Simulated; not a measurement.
# Rb2H, PBE: a self-consistent calculation at fixed positions

Program: an electronic-structure code (development build), plane waves with its own PAW datasets. The cell is a crystal's, with a point defect. It was generated, and needn't be a real material.

## Input

Lengths are in Å, energies in eV and positions fractional. Keys for the starting density, mixing and convergence are left out.

```yaml
crystal:
  lattice:
    - [-3.08242, 6.125438, 3.039322]
    - [3.057397, -0.014067, 3.042433]
    - [3.07095, 3.070795, -0.02762]
  atoms:
    - { symbol: Rb, position: [0.056109, 0.975502, 0.118284] }
    - { symbol: Rb, position: [0.551351, 0.499319, 0.968215] }
    - { symbol: H, position: [0.234858, 0.803069, 0.530297] }
kpoints:
  mp_grid: { grid: [3, 5, 5], shift: [0.5, 0.5, 0.0] }
magnetization:
  spin_polarized: false
scf:
  occupations: { method: gaussian, width: 0.1148 }
  lower_state_search: "off"
hamiltonian:
  pseudopotentials: { kind: paw }
  xc: pbe
basis:
  ecutwfc: 420
```

## Result

- Free energy: -6550.2980 eV per cell, -2183.4327 eV per atom (its zero depends on the PAW datasets)
- Energy extrapolated to zero smearing: -6550.2952 eV per cell
- Valence electrons: 19
- k-points at the start of the run: 38
- Spin: not polarised

Electrons near each atom are the smooth valence density's integral over a sphere (radii in Å: Rb 1.40, H 0.66). The spheres may overlap, only waves up to 11 Å⁻¹ are summed, and the values aren't ionic charges.

| Atom | Electrons |
|---|---|
| Rb 1 | 7.48 |
| Rb 2 | 7.45 |
| H 3 | 0.61 |

Long-wave Fourier components of the smooth valence density, as its integral over the cell times exp(-iG·r), in electrons:

| h k l | d, Å | Re | Im |
|---|---|---|---|
| 1 0 0 | 7.076 | 0.04 | -1.24 |
| 1 0 1 | 3.714 | -2.61 | -3.00 |
| 0 1 1 | 3.690 | -1.24 | -4.79 |
| 0 1 0 | 3.689 | 0.32 | 1.71 |
| 0 0 1 | 3.561 | 7.66 | -2.21 |
| 1 -1 0 | 3.540 | 8.20 | -4.40 |
| 2 0 0 | 3.538 | 6.79 | -6.41 |
| 1 1 1 | 3.519 | 6.96 | -4.17 |
| 1 -1 -1 | 3.070 | 8.65 | -0.63 |
| 2 0 1 | 3.070 | 5.33 | -6.15 |
| 1 1 0 | 3.055 | 9.12 | -2.38 |
| 1 0 -1 | 2.827 | 0.01 | 4.10 |
| 2 -1 0 | 2.817 | -0.92 | 0.06 |
| 2 1 1 | 2.795 | -2.13 | -1.35 |

This state isn't known to be the ground state.
